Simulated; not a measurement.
# Sr4Cu2As4, a composed functional +U: a self-consistent calculation at fixed positions

Program: an electronic-structure code (development build), plane waves with its own PAW datasets. The cell is a known structure type with other elements put in, at an estimated volume. It was generated, and needn't be a real material.

## Input

Lengths are in Å, energies in eV and positions fractional. Keys for the starting density, mixing and convergence are left out.

```yaml
crystal:
  lattice:
    - [4.324638, 0.0, 0.0]
    - [2.162319, -8.221472, 0.0]
    - [0.0, 0.0, -7.381524]
  atoms:
    - { symbol: Sr, position: [0.29708, 0.40584, 0.39476] }
    - { symbol: Sr, position: [0.70292, 0.59416, 0.89476] }
    - { symbol: Sr, position: [0.46603, 0.06794, 0.73448] }
    - { symbol: Sr, position: [0.53397, 0.93206, 0.23448] }
    - { symbol: Cu, position: [0.09575, 0.8085, 0.57788] }
    - { symbol: Cu, position: [0.90425, 0.1915, 0.07788] }
    - { symbol: As, position: [0.06294, 0.87412, 0.94128] }
    - { symbol: As, position: [0.93706, 0.12588, 0.44128] }
    - { symbol: As, position: [0.32509, 0.34982, 0.98596] }
    - { symbol: As, position: [0.67491, 0.65018, 0.48596] }
kpoints:
  mp_grid: { grid: [4, 3, 3], shift: [0.0, 0.0, 0.5] }
magnetization:
  spin_polarized: false
scf:
  occupations: { method: fermi_dirac, width: 0.0101 }
  lower_state_search: "off"
hamiltonian:
  pseudopotentials: { kind: paw }
  xc: { exchange: { rpbe: 0.78, pbe: 0.22 }, correlation: pbesol }
  hubbard:
    projectors: all-electron-ortho-atomic
    sites: [{ species: Cu, l: d, u_eff: 3.52 }]
basis:
  ecutwfc: 420
```

## Result

- Free energy: -46970.3080 eV per cell, -4697.0308 eV per atom (its zero depends on the PAW datasets)
- Energy extrapolated to zero smearing: -46970.3077 eV per cell
- Valence electrons: 138
- k-points at the start of the run: 14
- Spin: not polarised

Electrons near each atom are the smooth valence density's integral over a sphere (radii in Å: Sr 1.40, Cu 1.40, As 1.40). The spheres may overlap, only waves up to 11 Å⁻¹ are summed, and the values aren't ionic charges.

| Atom | Electrons |
|---|---|
| Sr 1 | 8.08 |
| Sr 2 | 8.08 |
| Sr 3 | 8.12 |
| Sr 4 | 8.12 |
| Cu 5 | 18.36 |
| Cu 6 | 18.36 |
| As 7 | 14.08 |
| As 8 | 14.08 |
| As 9 | 14.12 |
| As 10 | 14.12 |

Eigenvalues of the Hubbard occupation matrices (for one spin):

- Cu 5 3d: 0.97 0.98 0.98 0.99 0.99
- Cu 6 3d: 0.97 0.98 0.98 0.99 0.99

Long-wave Fourier components of the smooth valence density, as its integral over the cell times exp(-iG·r), in electrons:

| h k l | d, Å | Re | Im |
|---|---|---|---|
| 0 1 0 | 8.222 | 17.9 | 0.00 |
| 0 1 1 | 5.493 | -19.1 | -25.2 |
| 0 1 -1 | 5.493 | 19.1 | -25.2 |
| 1 0 0 | 4.182 | 22.3 | 0.00 |
| 1 1 0 | 4.182 | 22.3 | 0.00 |
| 0 2 0 | 4.111 | -19.0 | 0.00 |
| 0 0 2 | 3.691 | 48.7 | 2.12 |
| 1 0 1 | 3.639 | 9.01 | -3.90 |
| 1 0 -1 | 3.639 | -9.01 | -3.90 |
| 1 1 1 | 3.639 | -9.01 | 3.90 |
| 1 1 -1 | 3.639 | 9.01 | 3.90 |
| 0 2 1 | 3.591 | -5.11 | 16.5 |
| 0 2 -1 | 3.591 | 5.11 | 16.5 |
| 1 2 0 | 3.395 | 22.3 | 0.00 |

This state isn't known to be the ground state.
